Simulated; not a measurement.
# Hg2B2Tm, r2SCAN: a self-consistent calculation at fixed positions

Program: an electronic-structure code (development build), plane waves with its own PAW datasets. The cell is a known structure type with other elements put in, at an estimated volume. It was generated, and needn't be a real material.

## Input

Lengths are in Å, energies in eV and positions fractional. Keys for the starting density, mixing and convergence are left out.

```yaml
crystal:
  lattice:
    - [0.0, 3.957436, 0.0]
    - [3.957436, 0.0, 0.0]
    - [1.978718, 1.978718, -5.270939]
  atoms:
    - { symbol: Hg, position: [0.75, 0.25, 0.5] }
    - { symbol: Hg, position: [0.25, 0.75, 0.5] }
    - { symbol: B, position: [0.375, 0.375, 0.25] }
    - { symbol: B, position: [0.625, 0.625, 0.75] }
    - { symbol: Tm, position: [0.0, 0.0, 0.0] }
kpoints:
  mp_grid: { grid: [5, 5, 4], shift: [0.0, 0.0, 0.5] }
magnetization:
  spin_polarized: false
scf:
  occupations: { method: fermi_dirac }
  lower_state_search: standard
hamiltonian:
  pseudopotentials: { kind: paw }
  xc: r2scan
basis:
  ecutwfc: 500
```

## Result

- Free energy: -40887.5914 eV per cell, -8177.5183 eV per atom (its zero depends on the PAW datasets)
- Energy extrapolated to zero smearing: -40887.4229 eV per cell
- Valence electrons: 69
- k-points at the start of the run: 30
- Spin: not polarised

Electrons near each atom are the smooth valence density's integral over a sphere (radii in Å: Hg 1.40, B 1.15, Tm 1.40). The spheres may overlap, only waves up to 11 Å⁻¹ are summed, and the values aren't ionic charges.

| Atom | Electrons |
|---|---|
| Hg 1 | 18.96 |
| Hg 2 | 18.96 |
| B 3 | 2.52 |
| B 4 | 2.52 |
| Tm 5 | 20.76 |

Long-wave Fourier components of the smooth valence density, as its integral over the cell times exp(-iG·r), in electrons:

| h k l | d, Å | Re | Im |
|---|---|---|---|
| 0 0 1 | 5.271 | -14.0 | 0.00 |
| 0 1 0 | 3.705 | 15.0 | 0.00 |
| 0 1 1 | 3.705 | 15.0 | 0.00 |
| 1 0 0 | 3.705 | 15.0 | 0.00 |
| 1 0 1 | 3.705 | 15.0 | 0.00 |
| 1 1 1 | 2.798 | -6.08 | 0.00 |
| 1 -1 0 | 2.798 | -6.08 | 0.00 |
| 0 0 2 | 2.635 | 34.5 | 0.00 |
| 0 1 2 | 2.628 | 16.0 | 0.00 |
| 0 1 -1 | 2.628 | 16.0 | 0.00 |
| 1 0 2 | 2.628 | 16.0 | 0.00 |
| 1 0 -1 | 2.628 | 16.0 | 0.00 |
| 1 1 0 | 2.472 | 34.6 | 0.00 |
| 1 1 2 | 2.472 | 34.6 | 0.00 |

This state isn't known to be the ground state.
